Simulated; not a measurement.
# Sr2CaTeO6, PBE: a self-consistent calculation at fixed positions

Program: an electronic-structure code (development build), plane waves with its own PAW datasets. The cell is a known structure type with other elements put in, at an estimated volume. It was generated, and needn't be a real material.

## Input

Lengths are in Å, energies in eV and positions fractional. Keys for the starting density, mixing and convergence are left out.

```yaml
crystal:
  lattice:
    - [0.0, 4.084252, 4.084252]
    - [4.084252, 0.0, 4.084252]
    - [4.084252, 4.084252, 0.0]
  atoms:
    - { symbol: Sr, position: [0.25, 0.25, 0.25] }
    - { symbol: Sr, position: [0.75, 0.75, 0.75] }
    - { symbol: Ca, position: [0.0, 0.0, 0.0] }
    - { symbol: Te, position: [0.5, 0.5, 0.5] }
    - { symbol: O, position: [0.731, 0.269, 0.269] }
    - { symbol: O, position: [0.269, 0.731, 0.269] }
    - { symbol: O, position: [0.269, 0.731, 0.731] }
    - { symbol: O, position: [0.731, 0.269, 0.731] }
    - { symbol: O, position: [0.269, 0.269, 0.731] }
    - { symbol: O, position: [0.731, 0.731, 0.269] }
kpoints:
  mp_grid: { grid: [4, 4, 4], shift: [0.0, 0.0, 0.0] }
magnetization:
  spin_polarized: false
scf:
  occupations: { method: gaussian, width: 0.0296 }
  lower_state_search: "off"
hamiltonian:
  pseudopotentials: { kind: paw }
  xc: pbe
basis:
  ecutwfc: 420
```

## Result

- Free energy: -19297.8812 eV per cell, -1929.7881 eV per atom (its zero depends on the PAW datasets)
- Energy extrapolated to zero smearing: -19297.8812 eV per cell
- Valence electrons: 82
- k-points at the start of the run: 8
- Spin: not polarised

Electrons near each atom are the smooth valence density's integral over a sphere (radii in Å: Sr 1.40, Ca 1.40, Te 1.40, O 0.95). The spheres may overlap, only waves up to 11 Å⁻¹ are summed, and the values aren't ionic charges.

| Atom | Electrons |
|---|---|
| Sr 1 | 7.97 |
| Sr 2 | 7.97 |
| Ca 3 | 8.99 |
| Te 4 | 15.83 |
| O 5 | 5.79 |
| O 6 | 5.79 |
| O 7 | 5.79 |
| O 8 | 5.79 |
| O 9 | 5.79 |
| O 10 | 5.79 |

Long-wave Fourier components of the smooth valence density, as the integral over the cell of the density times exp(-iG·r), in electrons:

| h k l | d, Å | Re | Im |
|---|---|---|---|
| 0 0 1 | 4.716 | -8.48 | 0.00 |
| 0 1 0 | 4.716 | -8.48 | 0.00 |
| 1 0 0 | 4.716 | -8.48 | 0.00 |
| 1 1 1 | 4.716 | -8.48 | 0.00 |
| 0 1 1 | 4.084 | 16.7 | 0.00 |
| 1 0 1 | 4.084 | 16.7 | 0.00 |
| 1 1 0 | 4.084 | 16.7 | 0.00 |
| 0 1 -1 | 2.888 | 14.8 | 0.00 |
| 1 0 -1 | 2.888 | 14.8 | 0.00 |
| 1 1 2 | 2.888 | 14.8 | 0.00 |
| 1 2 1 | 2.888 | 14.8 | 0.00 |
| 1 -1 0 | 2.888 | 14.8 | 0.00 |
| 2 1 1 | 2.888 | 14.8 | 0.00 |
| 0 1 2 | 2.463 | -2.05 | 0.00 |

This state isn't known to be the ground state.
